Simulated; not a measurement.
# Os2B4, r2SCAN: a self-consistent calculation at fixed positions

Program: an electronic-structure code (development build), plane waves with its own PAW datasets. The cell is strained, with displaced atoms. It was generated, and needn't be a real material.

## Input

Lengths are in Å, energies in eV and positions fractional. Keys for the starting density, mixing and convergence are left out.

```yaml
crystal:
  lattice:
    - [4.616941, 0.055151, 0.042806]
    - [0.033816, 2.902295, -0.035074]
    - [0.037432, -0.050022, 4.036853]
  atoms:
    - { symbol: Os, position: [0.25023, 0.275502, 0.165978] }
    - { symbol: Os, position: [0.757891, 0.733531, 0.840581] }
    - { symbol: B, position: [0.051675, 0.253773, 0.62801] }
    - { symbol: B, position: [0.446862, 0.269299, 0.634038] }
    - { symbol: B, position: [0.562327, 0.743698, 0.368118] }
    - { symbol: B, position: [0.941125, 0.740561, 0.369359] }
kpoints:
  mp_grid: { grid: [4, 6, 5], shift: [0.5, 0.5, 0.0] }
magnetization:
  spin_polarized: false
scf:
  occupations: { method: fermi_dirac, width: 0.0296 }
  lower_state_search: "off"
hamiltonian:
  pseudopotentials: { kind: paw }
  xc: r2scan
basis:
  ecutwfc: 500
```

## Result

- Free energy: -23422.4714 eV per cell, -3903.7452 eV per atom (its zero depends on the PAW datasets)
- Energy extrapolated to zero smearing: -23422.4700 eV per cell
- Valence electrons: 44
- k-points at the start of the run: 60
- Spin: not polarised

Electrons near each atom are the smooth valence density's integral over a sphere (radii in Å: Os 1.40, B 1.15). The spheres may overlap, only waves up to 11 Å⁻¹ are summed, and the values aren't ionic charges.

| Atom | Electrons |
|---|---|
| Os 1 | 15.53 |
| Os 2 | 15.56 |
| B 3 | 3.57 |
| B 4 | 3.44 |
| B 5 | 3.50 |
| B 6 | 3.61 |

Long-wave Fourier components of the smooth valence density, as the integral over the cell of the density times exp(-iG·r), in electrons:

| h k l | d, Å | Re | Im |
|---|---|---|---|
| 1 0 0 | 4.615 | 0.63 | 0.19 |
| 0 0 1 | 4.035 | 6.67 | -0.25 |
| 1 0 1 | 3.067 | -14.3 | 0.60 |
| 1 0 -1 | 3.010 | 14.3 | -0.14 |
| 0 1 0 | 2.901 | -2.70 | 0.10 |
| 1 1 0 | 2.483 | -15.7 | 0.79 |
| 1 -1 0 | 2.430 | 15.3 | 0.05 |
| 0 1 -1 | 2.384 | 8.27 | -0.06 |
| 0 1 1 | 2.328 | -9.54 | 0.57 |
| 2 0 0 | 2.308 | -10.5 | 0.66 |
| 1 1 -1 | 2.125 | -6.22 | 0.12 |
| 1 -1 1 | 2.111 | 6.54 | -0.15 |
| 1 1 1 | 2.104 | -4.09 | 0.46 |
| 1 -1 -1 | 2.054 | 3.41 | 0.08 |

This state isn't known to be the ground state.
